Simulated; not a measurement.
# Ru4Au4, PBE: a self-consistent calculation at fixed positions

Program: an electronic-structure code (development build), plane waves with its own PAW datasets. The cell is a known structure type with other elements put in, at an estimated volume. It was generated, and needn't be a real material.

## Input

Lengths are in Å, energies in eV and positions fractional. Keys for the starting density, mixing and convergence are left out.

```yaml
crystal:
  lattice:
    - [5.78014, 0.0, 0.0]
    - [0.0, 3.47988, 0.0]
    - [0.0, 0.0, 6.256986]
  atoms:
    - { symbol: Ru, position: [0.19, 0.25, 0.575] }
    - { symbol: Ru, position: [0.31, 0.75, 0.075] }
    - { symbol: Ru, position: [0.69, 0.25, 0.925] }
    - { symbol: Ru, position: [0.81, 0.75, 0.425] }
    - { symbol: Au, position: [0.005, 0.25, 0.188] }
    - { symbol: Au, position: [0.495, 0.75, 0.688] }
    - { symbol: Au, position: [0.505, 0.25, 0.312] }
    - { symbol: Au, position: [0.995, 0.75, 0.812] }
kpoints:
  mp_grid: { grid: [3, 5, 3], shift: [0.5, 0.5, 0.0] }
magnetization:
  spin_polarized: false
scf:
  occupations: { method: gaussian, width: 0.0582 }
  lower_state_search: "off"
hamiltonian:
  pseudopotentials: { kind: paw }
  xc: pbe
basis:
  ecutwfc: 420
```

## Result

- Free energy: -76102.4261 eV per cell, -9512.8033 eV per atom (its zero depends on the PAW datasets)
- Energy extrapolated to zero smearing: -76102.4153 eV per cell
- Valence electrons: 140
- k-points at the start of the run: 12
- Spin: not polarised

Electrons near each atom are the smooth valence density's integral over a sphere (radii in Å: Ru 1.40, Au 1.40). The spheres may overlap, only waves up to 11 Å⁻¹ are summed, and the values aren't ionic charges.

| Atom | Electrons |
|---|---|
| Ru 1 | 15.32 |
| Ru 2 | 15.32 |
| Ru 3 | 15.32 |
| Ru 4 | 15.32 |
| Au 5 | 18.30 |
| Au 6 | 18.30 |
| Au 7 | 18.30 |
| Au 8 | 18.30 |

Long-wave Fourier components of the smooth valence density, as its integral over the cell times exp(-iG·r), in electrons:

| h k l | d, Å | Re | Im |
|---|---|---|---|
| 1 0 1 | 4.246 | 6.23 | 0.00 |
| 1 0 -1 | 4.246 | 6.23 | 0.00 |
| 0 0 2 | 3.128 | -10.9 | 0.00 |
| 0 1 1 | 3.041 | -25.9 | 0.00 |
| 0 1 -1 | 3.041 | 25.9 | 0.00 |
| 2 0 0 | 2.890 | 17.8 | 0.00 |
| 1 0 2 | 2.751 | -27.6 | 0.00 |
| 1 0 -2 | 2.751 | 27.6 | 0.00 |
| 1 1 1 | 2.691 | 28.1 | 0.00 |
| 1 1 -1 | 2.691 | 28.1 | 0.00 |
| 1 -1 1 | 2.691 | -28.1 | 0.00 |
| 1 -1 -1 | 2.691 | -28.1 | 0.00 |
| 2 0 1 | 2.624 | 8.09 | 0.00 |
| 2 0 -1 | 2.624 | -8.09 | 0.00 |

This state isn't known to be the ground state.
